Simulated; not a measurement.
# C4SH4F2, Hartree-Fock: a self-consistent calculation at fixed positions

Program: an electronic-structure code (development build), plane waves with its own PAW datasets. The system is an isolated atom, molecule or cluster in a periodic box.

## Input

Lengths are in Å, energies in eV and positions fractional. Keys for the starting density, mixing and convergence are left out.

```yaml
crystal:
  lattice:
    - [11.095122, 0.0, 0.0]
    - [0.0, 11.794958, 0.0]
    - [0.0, 0.0, 11.40276]
  atoms:
    - { symbol: C, position: [0.429587562, 0.396053413, 0.393194012] }
    - { symbol: C, position: [0.47261386, 0.416606182, 0.501121504] }
    - { symbol: C, position: [0.434469001, 0.511085173, 0.577355933] }
    - { symbol: C, position: [0.523334746, 0.607742301, 0.540718172] }
    - { symbol: S, position: [0.654197689, 0.594981972, 0.612545771] }
    - { symbol: H, position: [0.456473554, 0.330318101, 0.338585305] }
    - { symbol: F, position: [0.387381464, 0.482404561, 0.336472797] }
    - { symbol: F, position: [0.521606316, 0.325284652, 0.551976208] }
    - { symbol: H, position: [0.345802311, 0.542793436, 0.550472173] }
    - { symbol: H, position: [0.426942991, 0.48778449, 0.663527203] }
    - { symbol: H, position: [0.502345814, 0.674715348, 0.498031049] }
kpoints:
  mp_grid: { grid: [1, 1, 1], shift: [0, 0, 0] }
magnetization:
  spin_polarized: false
scf:
  occupations: { method: methfessel_paxton, width: 0.1573 }
hamiltonian:
  pseudopotentials: { kind: paw }
  xc: hf
basis:
  ecutwfc: 420
```

## Result

- Free energy: -3527.5880 eV per cell, -320.6898 eV per atom (its zero depends on the PAW datasets)
- Valence electrons: 40
- k-points at the start of the run: 1
- Spin: not polarised

Electrons near each atom are the smooth valence density's integral over a sphere (radii in Å: C 1.06, S 1.32, H 0.66, F 0.96). The spheres may overlap, only waves up to 11 Å⁻¹ are summed, and the values aren't ionic charges.

| Atom | Electrons |
|---|---|
| C 1 | 5.20 |
| C 2 | 5.04 |
| C 3 | 4.77 |
| C 4 | 4.33 |
| S 5 | 5.52 |
| H 6 | 0.95 |
| F 7 | 7.00 |
| F 8 | 6.95 |
| H 9 | 0.89 |
| H 10 | 0.97 |
| H 11 | 1.07 |

Long-wave Fourier components of the smooth valence density, as its integral over the cell times exp(-iG·r), in electrons:

| h k l | d, Å | Re | Im |
|---|---|---|---|
| 0 1 0 | 11.795 | -30.7 | -5.09 |
| 0 0 1 | 11.403 | -31.2 | 0.78 |
| 1 0 0 | 11.095 | -32.9 | -3.38 |
| 0 1 1 | 8.198 | 19.8 | 4.99 |
| 0 1 -1 | 8.198 | 26.6 | 3.81 |
| 1 1 0 | 8.082 | 21.0 | 10.4 |
| 1 -1 0 | 8.082 | 28.5 | -1.76 |
| 1 0 1 | 7.952 | 19.1 | 1.23 |
| 1 0 -1 | 7.952 | 33.3 | 1.97 |
| 1 1 1 | 6.593 | -8.70 | -8.37 |
| 1 1 -1 | 6.593 | -24.5 | -6.75 |
| 1 -1 1 | 6.593 | -17.9 | 2.22 |
| 1 -1 -1 | 6.593 | -25.5 | 3.27 |
| 0 2 0 | 5.897 | 11.7 | 4.36 |

This state isn't known to be the ground state.
